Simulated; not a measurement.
# C8Se8, PBE: a self-consistent calculation at fixed positions

Program: an electronic-structure code (development build), plane waves with its own PAW datasets. The cell is a known structure type with other elements put in, at an estimated volume. It was generated, and needn't be a real material.

## Input

Lengths are in Å, energies in eV and positions fractional. Keys for the starting density, mixing and convergence are left out.

```yaml
crystal:
  lattice:
    - [5.680952, 0.0, 0.0]
    - [0.0, 5.508461, 0.0]
    - [0.0, 0.0, 9.954227]
  atoms:
    - { symbol: C, position: [0.4138, 0.925, 0.0316] }
    - { symbol: C, position: [0.0862, 0.075, 0.5316] }
    - { symbol: C, position: [0.9138, 0.575, 0.9684] }
    - { symbol: C, position: [0.5862, 0.425, 0.4684] }
    - { symbol: Se, position: [0.3151, 0.1604, 0.2804] }
    - { symbol: Se, position: [0.1849, 0.8396, 0.7804] }
    - { symbol: Se, position: [0.8151, 0.3396, 0.7196] }
    - { symbol: Se, position: [0.6849, 0.6604, 0.2196] }
    - { symbol: Se, position: [0.4242, 0.4268, 0.1358] }
    - { symbol: Se, position: [0.0758, 0.5732, 0.6358] }
    - { symbol: Se, position: [0.9242, 0.0732, 0.8642] }
    - { symbol: Se, position: [0.5758, 0.9268, 0.3642] }
    - { symbol: C, position: [0.143, 0.6583, 0.3348] }
    - { symbol: C, position: [0.357, 0.3417, 0.8348] }
    - { symbol: C, position: [0.643, 0.8417, 0.6652] }
    - { symbol: C, position: [0.857, 0.1583, 0.1652] }
kpoints:
  mp_grid: { grid: [3, 3, 2], shift: [0.0, 0.5, 0.0] }
magnetization:
  spin_polarized: false
scf:
  occupations: { method: gaussian, width: 0.0144 }
  lower_state_search: "off"
hamiltonian:
  pseudopotentials: { kind: paw }
  xc: pbe
basis:
  ecutwfc: 420
```

## Result

- Free energy: -45701.4530 eV per cell, -2856.3408 eV per atom (its zero depends on the PAW datasets)
- Energy extrapolated to zero smearing: -45701.4524 eV per cell
- Valence electrons: 160
- k-points at the start of the run: 8
- Spin: not polarised

Electrons near each atom are the smooth valence density's integral over a sphere (radii in Å: C 1.06, Se 1.40). The spheres may overlap, only waves up to 11 Å⁻¹ are summed, and the values aren't ionic charges.

| Atom | Electrons |
|---|---|
| C 1 | 2.96 |
| C 2 | 2.96 |
| C 3 | 2.96 |
| C 4 | 2.96 |
| Se 5 | 15.36 |
| Se 6 | 15.36 |
| Se 7 | 15.36 |
| Se 8 | 15.36 |
| Se 9 | 15.35 |
| Se 10 | 15.35 |
| Se 11 | 15.35 |
| Se 12 | 15.35 |
| C 13 | 2.96 |
| C 14 | 2.96 |
| C 15 | 2.96 |
| C 16 | 2.96 |

Long-wave Fourier components of the smooth valence density, as its integral over the cell times exp(-iG·r), in electrons:

| h k l | d, Å | Re | Im |
|---|---|---|---|
| 0 0 2 | 4.977 | -51.8 | 0.00 |
| 1 0 1 | 4.934 | 0.00 | 52.5 |
| 1 0 -1 | 4.934 | 0.00 | -52.5 |
| 0 1 1 | 4.820 | 0.00 | -6.80 |
| 0 1 -1 | 4.820 | 0.00 | -6.80 |
| 1 1 0 | 3.955 | 0.00 | -4.24 |
| 1 -1 0 | 3.955 | 0.00 | -4.24 |
| 1 0 2 | 3.744 | -0.23 | 0.00 |
| 1 0 -2 | 3.744 | 0.23 | 0.00 |
| 0 1 2 | 3.693 | 0.00 | 43.8 |
| 0 1 -2 | 3.693 | 0.00 | -43.8 |
| 1 1 1 | 3.675 | 21.1 | 37.6 |
| 1 1 -1 | 3.675 | 21.1 | -37.6 |
| 1 -1 1 | 3.675 | 21.1 | -37.6 |

This state isn't known to be the ground state.
